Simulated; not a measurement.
# Er2Se2Ge2, PBE +U: a self-consistent calculation at fixed positions

Program: an electronic-structure code (development build), plane waves with its own PAW datasets. The cell is a known structure type with other elements put in, at an estimated volume. It was generated, and needn't be a real material.

## Input

Lengths are in Å, energies in eV and positions fractional. Keys for the starting density, mixing and convergence are left out.

```yaml
crystal:
  lattice:
    - [0.0, 3.92098324, 0.0]
    - [3.92098324, 0.0, 0.0]
    - [1.96049162, 1.96049162, -8.4600824]
  atoms:
    - { symbol: Er, position: [0.1344, 0.1344, 0.7312] }
    - { symbol: Er, position: [0.8656, 0.8656, 0.2688] }
    - { symbol: Se, position: [0.3135, 0.3135, 0.373] }
    - { symbol: Se, position: [0.6865, 0.6865, 0.627] }
    - { symbol: Ge, position: [0.5, 0.0, 0.0] }
    - { symbol: Ge, position: [0.0, 0.5, 0.0] }
kpoints:
  mp_grid: { grid: [5, 5, 2], shift: [0.0, 0.0, 0.5] }
magnetization:
  spin_polarized: true
scf:
  occupations: { method: fermi_dirac }
hamiltonian:
  pseudopotentials: { kind: paw }
  xc: pbe
  hubbard:
    projectors: all-electron-ortho-atomic
    sites: [{ species: Er, l: f, u_eff: 7.09 }]
basis:
  ecutwfc: 420
```

## Result

- Free energy: -43707.6080 eV per cell, -7284.6013 eV per atom (its zero depends on the PAW datasets)
- Energy extrapolated to zero smearing: -43707.5438 eV per cell
- Valence electrons: 104
- k-points at the start of the run: 25 (the crystal's symmetry wasn't imposed)
- Spin: collinear
- Total spin moment of the cell: about 6.1 μB

Electrons near each atom are the smooth valence density's integral over a sphere (radii in Å: Er 1.40, Se 1.40, Ge 1.40). The spheres may overlap, only waves up to 11 Å⁻¹ are summed, and the values aren't ionic charges. The spin moments are the program's own, from other spheres that don't overlap.

| Atom | Electrons | Spin moment, μB |
|---|---|---|
| Er 1 | 19.83 | 3.02 |
| Er 2 | 19.83 | 3.02 |
| Se 3 | 15.11 | -0.01 |
| Se 4 | 15.11 | -0.01 |
| Ge 5 | 12.92 | 0.00 |
| Ge 6 | 12.92 | 0.00 |

Long-wave Fourier components of the smooth valence density, as its integral over the cell times exp(-iG·r), in electrons:

| h k l | d, Å | Re | Im |
|---|---|---|---|
| 0 0 1 | 8.460 | 0.45 | 0.00 |
| 0 0 2 | 4.230 | -11.4 | 0.00 |
| 0 1 0 | 3.820 | 12.1 | 0.00 |
| 0 1 1 | 3.820 | 12.1 | 0.00 |
| 1 0 0 | 3.820 | 12.1 | 0.00 |
| 1 0 1 | 3.820 | 12.1 | 0.00 |
| 0 1 2 | 3.219 | -3.30 | 0.00 |
| 0 1 -1 | 3.219 | -3.28 | 0.00 |
| 1 0 2 | 3.219 | -3.30 | 0.00 |
| 1 0 -1 | 3.219 | -3.28 | 0.00 |
| 0 0 3 | 2.820 | 43.3 | 0.00 |
| 1 1 1 | 2.773 | 29.3 | 0.00 |
| 1 -1 0 | 2.773 | 29.3 | 0.00 |
| 1 1 0 | 2.635 | -34.8 | 0.00 |

This state isn't known to be the ground state. An open f shell has many self-consistent states, and a run often ends in a higher one.
